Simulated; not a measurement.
# AsLiS4Zn, PBE: a self-consistent calculation at fixed positions

Program: an electronic-structure code (development build), plane waves with its own PAW datasets. The cell is a known structure type with other elements put in, at an estimated volume, with no exact symmetry. It was generated, and needn't be a real material.

## Input

Lengths are in Å, energies in eV and positions fractional. Keys for the starting density, mixing and convergence are left out.

```yaml
crystal:
  lattice:
    - [0.00012713, 5.74736244, -0.00256453]
    - [5.74997067, 0.00012713, -0.0013945]
    - [2.87613202, 2.87573672, -4.46591246]
  atoms:
    - { symbol: As, position: [0.751321, 0.253492, 0.498728] }
    - { symbol: Li, position: [0.505288, 0.503684, 0.988121] }
    - { symbol: S, position: [0.417115, 0.917817, 0.732648] }
    - { symbol: S, position: [0.07513, 0.137967, 0.274196] }
    - { symbol: S, position: [0.850234, 0.342814, 0.732743] }
    - { symbol: S, position: [0.666805, 0.577975, 0.274005] }
    - { symbol: Zn, position: [0.995307, 0.999849, 0.004503] }
kpoints:
  mp_grid: { grid: [4, 4, 4], shift: [0.0, 0.0, 0.5] }
magnetization:
  spin_polarized: false
scf:
  occupations: { method: fermi_dirac }
  lower_state_search: "off"
hamiltonian:
  pseudopotentials: { kind: paw }
  xc: pbe
basis:
  ecutwfc: 420
```

## Result

- Free energy: -11990.3180 eV per cell, -1712.9026 eV per atom (its zero depends on the PAW datasets)
- Energy extrapolated to zero smearing: -11990.3180 eV per cell
- Valence electrons: 54
- k-points at the start of the run: 32
- Spin: not polarised

Electrons near each atom are the smooth valence density's integral over a sphere (radii in Å: As 1.40, Li 1.40, S 1.32, Zn 1.40). The spheres may overlap, only waves up to 11 Å⁻¹ are summed, and the values aren't ionic charges.

| Atom | Electrons |
|---|---|
| As 1 | 15.53 |
| Li 2 | 2.90 |
| S 3 | 5.56 |
| S 4 | 5.57 |
| S 5 | 5.63 |
| S 6 | 5.73 |
| Zn 7 | 11.41 |

Long-wave Fourier components of the smooth valence density, as its integral over the cell times exp(-iG·r), in electrons:

| h k l | d, Å | Re | Im |
|---|---|---|---|
| 0 1 1 | 4.835 | 8.21 | 14.7 |
| 1 0 1 | 4.835 | 8.11 | -15.8 |
| 0 1 0 | 4.833 | 7.93 | -15.1 |
| 1 0 0 | 4.831 | 8.41 | 15.9 |
| 0 0 1 | 4.464 | -2.17 | -0.16 |
| 1 1 1 | 4.065 | -0.57 | 0.61 |
| 1 -1 0 | 4.065 | -0.76 | -0.31 |
| 1 1 2 | 3.007 | 20.5 | 9.78 |
| 1 -1 1 | 3.006 | 19.5 | -9.52 |
| 1 -1 -1 | 3.005 | 20.5 | 10.4 |
| 1 1 0 | 3.004 | 20.4 | -10.2 |
| 0 2 1 | 2.875 | 10.8 | -0.99 |
| 2 0 1 | 2.874 | 11.2 | 0.60 |
| 1 0 2 | 2.644 | 5.64 | 7.42 |

This state isn't known to be the ground state.
